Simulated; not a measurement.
# Ni3B6Yb2, r2SCAN: a self-consistent calculation at fixed positions

Program: an electronic-structure code (development build), plane waves with its own PAW datasets. The cell is strained, with displaced atoms. It was generated, and needn't be a real material.

## Input

Lengths are in Å, energies in eV and positions fractional. Keys for the starting density, mixing and convergence are left out.

```yaml
crystal:
  lattice:
    - [3.737985, 4.193575, -0.047987]
    - [3.904856, -4.341498, -0.076647]
    - [0.056263, -0.011469, -3.622174]
  atoms:
    - { symbol: Ni, position: [0.226913, 0.227944, 0.041811] }
    - { symbol: Ni, position: [0.764656, 0.782552, 0.985515] }
    - { symbol: B, position: [0.398678, 0.105052, 0.503943] }
    - { symbol: B, position: [0.61094, 0.936185, 0.510519] }
    - { symbol: B, position: [0.090233, 0.386553, 0.505089] }
    - { symbol: B, position: [0.89774, 0.58914, 0.525439] }
    - { symbol: B, position: [0.373906, 0.408409, 0.516189] }
    - { symbol: B, position: [0.607994, 0.624623, 0.487998] }
    - { symbol: Yb, position: [0.263605, 0.73975, 0.978495] }
    - { symbol: Yb, position: [0.724705, 0.257444, 0.027774] }
    - { symbol: Ni, position: [0.971488, 0.004789, 0.456895] }
kpoints:
  mp_grid: { grid: [3, 3, 5], shift: [0.0, 0.0, 0.5] }
magnetization:
  spin_polarized: false
scf:
  occupations: { method: fermi_dirac }
  lower_state_search: standard
hamiltonian:
  pseudopotentials: { kind: paw }
  xc: r2scan
basis:
  ecutwfc: 500
```

## Result

- Free energy: -46091.2343 eV per cell, -4190.1122 eV per atom (its zero depends on the PAW datasets)
- Energy extrapolated to zero smearing: -46091.0577 eV per cell
- Valence electrons: 120
- k-points at the start of the run: 23
- Spin: not polarised

Electrons near each atom are the smooth valence density's integral over a sphere (radii in Å: Ni 1.38, B 1.15, Yb 1.40). The spheres may overlap, only waves up to 11 Å⁻¹ are summed, and the values aren't ionic charges.

| Atom | Electrons |
|---|---|
| Ni 1 | 18.17 |
| Ni 2 | 18.13 |
| B 3 | 3.17 |
| B 4 | 3.27 |
| B 5 | 3.32 |
| B 6 | 3.14 |
| B 7 | 3.43 |
| B 8 | 3.33 |
| Yb 9 | 22.11 |
| Yb 10 | 22.20 |
| Ni 11 | 18.04 |

Long-wave Fourier components of the smooth valence density, as its integral over the cell times exp(-iG·r), in electrons:

| h k l | d, Å | Re | Im |
|---|---|---|---|
| 0 1 0 | 5.802 | 16.3 | -1.19 |
| 1 0 0 | 5.583 | 11.6 | 2.93 |
| 1 -1 0 | 4.265 | 9.15 | 4.61 |
| 1 1 0 | 3.818 | 16.3 | 4.28 |
| 0 0 1 | 3.621 | 39.8 | -6.60 |
| 0 1 1 | 3.111 | -18.4 | -3.09 |
| 1 0 1 | 3.065 | -10.8 | -5.82 |
| 0 1 -1 | 3.034 | 1.70 | 5.14 |
| 1 0 -1 | 3.011 | -12.6 | 1.51 |
| 0 2 0 | 2.901 | -41.0 | -0.06 |
| 2 0 0 | 2.791 | -41.7 | 1.10 |
| 1 -1 -1 | 2.768 | -17.6 | 2.87 |
| 1 -1 1 | 2.753 | -17.9 | -7.47 |
| 1 -2 0 | 2.699 | 23.1 | 3.35 |

This state isn't known to be the ground state.
